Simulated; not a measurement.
# F8Pt2, a composed functional: a self-consistent calculation at fixed positions

Program: an electronic-structure code (development build), plane waves with its own PAW datasets. The cell is a known structure type with other elements put in, then strained and with its atoms displaced. It was generated, and needn't be a real material.

## Input

Lengths are in Å, energies in eV and positions fractional. Keys for the starting density, mixing and convergence are left out.

```yaml
crystal:
  lattice:
    - [0.01494, 4.638082, 2.93295]
    - [0.01381, -4.578231, 2.838059]
    - [4.709064, -0.029354, -2.862469]
  atoms:
    - { symbol: F, position: [0.287754, 0.018876, 0.345042] }
    - { symbol: F, position: [0.701382, 0.989865, 0.684433] }
    - { symbol: F, position: [0.704004, 0.983749, 0.16638] }
    - { symbol: F, position: [0.819514, 0.539441, 0.833311] }
    - { symbol: F, position: [0.730993, 0.466156, 0.26682] }
    - { symbol: F, position: [0.233835, 0.50723, 0.733661] }
    - { symbol: F, position: [0.203375, 0.392906, 0.191119] }
    - { symbol: F, position: [0.241484, 0.001783, 0.812139] }
    - { symbol: Pt, position: [0.977131, 0.012424, 0.981598] }
    - { symbol: Pt, position: [0.830362, 0.314765, 0.556706] }
kpoints:
  mp_grid: { grid: [3, 3, 2], shift: [0, 0, 0] }
magnetization:
  spin_polarized: false
scf:
  occupations: { method: fermi_dirac }
hamiltonian:
  pseudopotentials: { kind: paw }
  xc:
    exchange: pbe
    correlation: pbe
    exx: { coeff: 0.199, omega: 0.294 }
basis:
  ecutwfc: 420
```

## Result

The hybrid ran on the mesh above. Its free energy and density were then corrected to a 4×4×4 mesh, by adding the change that a PBE run showed between the two meshes.

- Free energy: -31500.0808 eV per cell, -3150.0081 eV per atom (its zero depends on the PAW datasets)
- Valence electrons: 92
- k-points at the start of the run: 10
- Spin: not polarised

Electrons near each atom are the smooth valence density's integral over a sphere (radii in Å: F 0.96, Pt 1.40). The spheres may overlap, only waves up to 11 Å⁻¹ are summed, and the values aren't ionic charges.

| Atom | Electrons |
|---|---|
| F 1 | 6.62 |
| F 2 | 6.83 |
| F 3 | 6.72 |
| F 4 | 6.94 |
| F 5 | 6.62 |
| F 6 | 6.79 |
| F 7 | 6.94 |
| F 8 | 6.68 |
| Pt 9 | 18.00 |
| Pt 10 | 17.86 |

Long-wave Fourier components of the smooth valence density, as the integral over the cell of the density times exp(-iG·r), in electrons:

| h k l | d, Å | Re | Im |
|---|---|---|---|
| 0 0 1 | 4.723 | 4.42 | 6.85 |
| 1 -1 0 | 4.607 | -3.65 | 3.59 |
| 1 0 0 | 4.390 | 19.5 | 12.8 |
| 1 0 -1 | 4.360 | 11.7 | -14.0 |
| 0 1 0 | 4.326 | 9.67 | -16.5 |
| 0 1 -1 | 4.297 | 16.7 | 10.6 |
| 1 -1 1 | 3.298 | 20.7 | -3.00 |
| 1 -1 -1 | 3.298 | 24.3 | 7.51 |
| 1 1 -1 | 2.885 | 2.39 | 4.25 |
| 1 0 1 | 2.665 | 6.20 | 0.88 |
| 0 1 1 | 2.650 | 7.21 | 7.29 |
| 1 0 -2 | 2.645 | 0.78 | 7.30 |
| 0 1 -2 | 2.630 | 17.1 | -8.07 |
| 2 -1 0 | 2.630 | 3.92 | -10.1 |

This state isn't known to be the ground state.
